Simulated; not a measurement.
# InLu3N, PBE: a self-consistent calculation at fixed positions

Program: an electronic-structure code (development build), plane waves with its own PAW datasets. The cell matches entry 1533904 of the Crystallography Open Database, at 0.989 times its volume per atom.

## Input

Lengths are in Å, energies in eV and positions fractional. Keys for the starting density, mixing and convergence are left out.

```yaml
crystal:
  lattice:
    - [4.653941, 0.0, 0.0]
    - [0.0, 4.653941, 0.0]
    - [0.0, 0.0, 4.653941]
  atoms:
    - { symbol: In, position: [0.0, 0.0, 0.0] }
    - { symbol: Lu, position: [0.5, 0.5, 0.0] }
    - { symbol: Lu, position: [0.0, 0.5, 0.5] }
    - { symbol: Lu, position: [0.5, 0.0, 0.5] }
    - { symbol: "N", position: [0.5, 0.5, 0.5] }
kpoints:
  mp_grid: { grid: [4, 4, 4], shift: [0.0, 0.0, 0.0] }
magnetization:
  spin_polarized: false
scf:
  occupations: { method: fermi_dirac, width: 0.0303 }
  lower_state_search: "off"
hamiltonian:
  pseudopotentials: { kind: paw }
  xc: pbe
basis:
  ecutwfc: 420
```

## Result

- Free energy: -50183.9410 eV per cell, -10036.7882 eV per atom (its zero depends on the PAW datasets)
- Energy extrapolated to zero smearing: -50183.9377 eV per cell
- Valence electrons: 93
- k-points at the start of the run: 10
- Spin: not polarised

Electrons near each atom are the smooth valence density's integral over a sphere (radii in Å: In 1.40, Lu 1.40, N 1.02). The spheres may overlap, only waves up to 11 Å⁻¹ are summed, and the values aren't ionic charges.

| Atom | Electrons |
|---|---|
| In 1 | 11.58 |
| Lu 2 | 23.02 |
| Lu 3 | 23.02 |
| Lu 4 | 23.02 |
| N 5 | 4.94 |

Long-wave Fourier components of the smooth valence density, as its integral over the cell times exp(-iG·r), in electrons:

| h k l | d, Å | Re | Im |
|---|---|---|---|
| 0 0 1 | 4.654 | -15.0 | 0.00 |
| 0 1 0 | 4.654 | -15.0 | 0.00 |
| 1 0 0 | 4.654 | -15.0 | 0.00 |
| 0 1 1 | 3.291 | -6.16 | 0.00 |
| 0 1 -1 | 3.291 | -6.16 | 0.00 |
| 1 0 1 | 3.291 | -6.16 | 0.00 |
| 1 0 -1 | 3.291 | -6.16 | 0.00 |
| 1 1 0 | 3.291 | -6.16 | 0.00 |
| 1 -1 0 | 3.291 | -6.16 | 0.00 |
| 1 1 1 | 2.687 | 51.7 | 0.00 |
| 1 1 -1 | 2.687 | 51.7 | 0.00 |
| 1 -1 1 | 2.687 | 51.7 | 0.00 |
| 1 -1 -1 | 2.687 | 51.7 | 0.00 |
| 0 0 2 | 2.327 | 51.7 | 0.00 |

This state isn't known to be the ground state.
